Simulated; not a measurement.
# CaPd2Si2, PBE: a self-consistent calculation at fixed positions

Program: an electronic-structure code (development build), plane waves with its own PAW datasets. The cell is a known structure type with other elements put in, then strained and with its atoms displaced. It was generated, and needn't be a real material.

## Input

Lengths are in Å, energies in eV and positions fractional. Keys for the starting density, mixing and convergence are left out.

```yaml
crystal:
  lattice:
    - [0.031818, 4.206509, 0.000937]
    - [4.239474, 0.031818, -0.037837]
    - [2.179527, 2.118076, -4.891363]
  atoms:
    - { symbol: Ca, position: [0.04258, 0.976286, 0.978518] }
    - { symbol: Pd, position: [0.747538, 0.255068, 0.51515] }
    - { symbol: Pd, position: [0.192206, 0.766593, 0.495794] }
    - { symbol: Si, position: [0.327699, 0.344641, 0.278006] }
    - { symbol: Si, position: [0.652601, 0.658079, 0.722466] }
kpoints:
  mp_grid: { grid: [5, 5, 4], shift: [0.5, 0.5, 0.0] }
magnetization:
  spin_polarized: false
scf:
  occupations: { method: fermi_dirac, width: 0.0669 }
  lower_state_search: "off"
hamiltonian:
  pseudopotentials: { kind: paw }
  xc: pbe
basis:
  ecutwfc: 420
```

## Result

- Free energy: -17036.8394 eV per cell, -3407.3679 eV per atom (its zero depends on the PAW datasets)
- Energy extrapolated to zero smearing: -17036.8187 eV per cell
- Valence electrons: 54
- k-points at the start of the run: 51
- Spin: not polarised

Electrons near each atom are the smooth valence density's integral over a sphere (radii in Å: Ca 1.40, Pd 1.40, Si 1.40). The spheres may overlap, only waves up to 11 Å⁻¹ are summed, and the values aren't ionic charges.

| Atom | Electrons |
|---|---|
| Ca 1 | 8.49 |
| Pd 2 | 17.72 |
| Pd 3 | 17.79 |
| Si 4 | 3.77 |
| Si 5 | 4.00 |

Long-wave Fourier components of the smooth valence density, as its integral over the cell times exp(-iG·r), in electrons:

| h k l | d, Å | Re | Im |
|---|---|---|---|
| 0 0 1 | 4.872 | -23.4 | 2.09 |
| 0 1 1 | 3.913 | 4.44 | 1.89 |
| 1 0 0 | 3.863 | 9.25 | -1.03 |
| 0 1 0 | 3.862 | 5.63 | 0.97 |
| 1 0 1 | 3.861 | -2.45 | -2.08 |
| 1 1 1 | 3.008 | -15.1 | -1.80 |
| 1 -1 0 | 2.963 | -14.7 | -7.89 |
| 0 1 2 | 2.601 | 3.80 | 2.23 |
| 1 1 2 | 2.574 | 24.5 | 1.78 |
| 1 0 -1 | 2.572 | 3.31 | -2.36 |
| 1 0 2 | 2.570 | 11.6 | 0.77 |
| 0 1 -1 | 2.556 | 3.94 | 0.13 |
| 1 -1 -1 | 2.547 | 22.8 | 3.21 |
| 1 1 0 | 2.546 | 23.9 | 1.81 |

This state isn't known to be the ground state.
